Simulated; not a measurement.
# Ba2F12Cr2, r2SCAN: a self-consistent calculation at fixed positions

Program: an electronic-structure code (development build), plane waves with its own PAW datasets. The cell is a slab in vacuum. It was generated, and needn't be a real material.

## Input

Lengths are in Å, energies in eV and positions fractional. Keys for the starting density, mixing and convergence are left out.

```yaml
crystal:
  lattice:
    - [4.76858, 0.0, 0.0]
    - [-0.65739, -4.692318, 0.0]
    - [0.0, 0.0, 18.957502]
  atoms:
    - { symbol: Ba, position: [0.479521, 0.472918, 0.031315] }
    - { symbol: Ba, position: [0.337179, 0.283206, 0.274596] }
    - { symbol: F, position: [0.185592, 0.166019, 0.125371] }
    - { symbol: F, position: [0.024912, 0.98767, 0.373006] }
    - { symbol: F, position: [0.114418, 0.709411, 0.223539] }
    - { symbol: F, position: [0.968682, 0.530244, 0.462698] }
    - { symbol: F, position: [0.764575, 0.072392, 0.211] }
    - { symbol: F, position: [0.596975, 0.877922, 0.462894] }
    - { symbol: F, position: [0.624832, 0.586451, 0.178219] }
    - { symbol: F, position: [0.505085, 0.435344, 0.427265] }
    - { symbol: F, position: [0.057192, 0.68126, 0.089106] }
    - { symbol: F, position: [0.903885, 0.46593, 0.338828] }
    - { symbol: F, position: [0.676284, 0.034709, 0.08814] }
    - { symbol: F, position: [0.552439, 0.843839, 0.325694] }
    - { symbol: Cr, position: [0.915979, 0.871273, 0.157067] }
    - { symbol: Cr, position: [0.75942, 0.680994, 0.397325] }
kpoints:
  mp_grid: { grid: [4, 4, 1], shift: [0.0, 0.0, 0.0] }
magnetization:
  spin_polarized: false
scf:
  occupations: { method: cold, width: 0.0461 }
  lower_state_search: "off"
hamiltonian:
  pseudopotentials: { kind: paw }
  xc: r2scan
basis:
  ecutwfc: 500
```

## Result

- Free energy: -28421.3670 eV per cell, -1776.3354 eV per atom (its zero depends on the PAW datasets)
- Energy extrapolated to zero smearing: -28421.3651 eV per cell
- Valence electrons: 132
- k-points at the start of the run: 10
- Spin: not polarised

Electrons near each atom are the smooth valence density's integral over a sphere (radii in Å: Ba 1.40, F 0.96, Cr 1.40). The spheres may overlap, only waves up to 11 Å⁻¹ are summed, and the values aren't ionic charges.

| Atom | Electrons |
|---|---|
| Ba 1 | 7.28 |
| Ba 2 | 7.34 |
| F 3 | 6.77 |
| F 4 | 6.72 |
| F 5 | 6.77 |
| F 6 | 6.67 |
| F 7 | 6.85 |
| F 8 | 6.67 |
| F 9 | 6.77 |
| F 10 | 6.76 |
| F 11 | 6.80 |
| F 12 | 6.80 |
| F 13 | 6.74 |
| F 14 | 6.74 |
| Cr 15 | 15.96 |
| Cr 16 | 16.08 |

Long-wave Fourier components of the smooth valence density, as its integral over the cell times exp(-iG·r), in electrons:

| h k l | d, Å | Re | Im |
|---|---|---|---|
| 0 0 1 | 18.957 | -4.66 | -86.9 |
| 0 0 2 | 9.479 | -3.33 | -0.31 |
| 0 0 3 | 6.319 | -12.3 | -36.5 |
| 0 0 4 | 4.739 | -21.8 | 16.6 |
| 1 0 0 | 4.723 | 8.09 | 25.0 |
| 0 1 0 | 4.692 | -2.26 | 24.6 |
| 1 0 1 | 4.582 | 18.5 | -21.1 |
| 1 0 -1 | 4.582 | -12.1 | -1.14 |
| 0 1 1 | 4.555 | 26.5 | -11.3 |
| 0 1 -1 | 4.555 | -5.19 | -3.31 |
| 1 0 2 | 4.227 | -16.4 | -5.19 |
| 1 0 -2 | 4.227 | -0.54 | 12.4 |
| 0 1 2 | 4.205 | -14.1 | -14.0 |
| 0 1 -2 | 4.205 | -7.64 | 16.7 |

This state isn't known to be the ground state.
